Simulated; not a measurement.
# Eu2Au4, PBE: a self-consistent calculation at fixed positions

Program: an electronic-structure code (development build), plane waves with its own PAW datasets. The cell is a known structure type with other elements put in, then strained and with its atoms displaced. It was generated, and needn't be a real material.

## Input

Lengths are in Å, energies in eV and positions fractional. Keys for the starting density, mixing and convergence are left out.

```yaml
crystal:
  lattice:
    - [-2.433464, 3.860042, 4.245974]
    - [4.849635, -0.01275, 0.001726]
    - [2.413147, 3.856308, -4.254174]
  atoms:
    - { symbol: Eu, position: [0.80992, 0.555137, 0.711983] }
    - { symbol: Eu, position: [0.213694, 0.473098, 0.294824] }
    - { symbol: Au, position: [0.217547, 0.146233, 0.905193] }
    - { symbol: Au, position: [0.601003, 0.148017, 0.288037] }
    - { symbol: Au, position: [0.764101, 0.798541, 0.114574] }
    - { symbol: Au, position: [0.390509, 0.827387, 0.724343] }
kpoints:
  mp_grid: { grid: [3, 4, 3], shift: [0.5, 0.5, 0.5] }
magnetization:
  spin_polarized: false
scf:
  occupations: { method: fermi_dirac }
  lower_state_search: "off"
hamiltonian:
  pseudopotentials: { kind: paw }
  xc: pbe
basis:
  ecutwfc: 420
```

## Result

- Free energy: -70120.9027 eV per cell, -11686.8171 eV per atom (its zero depends on the PAW datasets)
- Energy extrapolated to zero smearing: -70119.9730 eV per cell
- Valence electrons: 110
- k-points at the start of the run: 18
- Spin: not polarised

Electrons near each atom are the smooth valence density's integral over a sphere (radii in Å: Eu 1.40, Au 1.40). The spheres may overlap, only waves up to 11 Å⁻¹ are summed, and the values aren't ionic charges.

| Atom | Electrons |
|---|---|
| Eu 1 | 14.61 |
| Eu 2 | 14.61 |
| Au 3 | 17.77 |
| Au 4 | 17.78 |
| Au 5 | 17.78 |
| Au 6 | 17.77 |

Long-wave Fourier components of the smooth valence density, as the integral over the cell of the density times exp(-iG·r), in electrons:

| h k l | d, Å | Re | Im |
|---|---|---|---|
| 0 0 1 | 5.720 | 12.3 | -1.22 |
| 1 0 0 | 5.708 | -12.9 | -1.05 |
| 1 0 -1 | 4.251 | -6.77 | -3.71 |
| 0 1 0 | 4.214 | 5.60 | 5.69 |
| 1 -1 -1 | 4.211 | 8.23 | -1.90 |
| 1 -1 0 | 4.116 | -1.10 | -1.82 |
| 0 1 1 | 4.096 | -0.88 | 1.89 |
| 1 0 1 | 3.858 | 18.6 | 1.88 |
| 0 1 -1 | 2.959 | 21.9 | 0.34 |
| 2 -1 -1 | 2.954 | -25.4 | 0.40 |
| 1 -1 -2 | 2.950 | 25.2 | 1.02 |
| 1 1 0 | 2.949 | -25.8 | -2.43 |
| 0 0 2 | 2.860 | -31.0 | 1.59 |
| 2 0 0 | 2.854 | -30.8 | 0.07 |

This state isn't known to be the ground state. Spin polarisation was switched off, and a magnetic state may lie much lower.
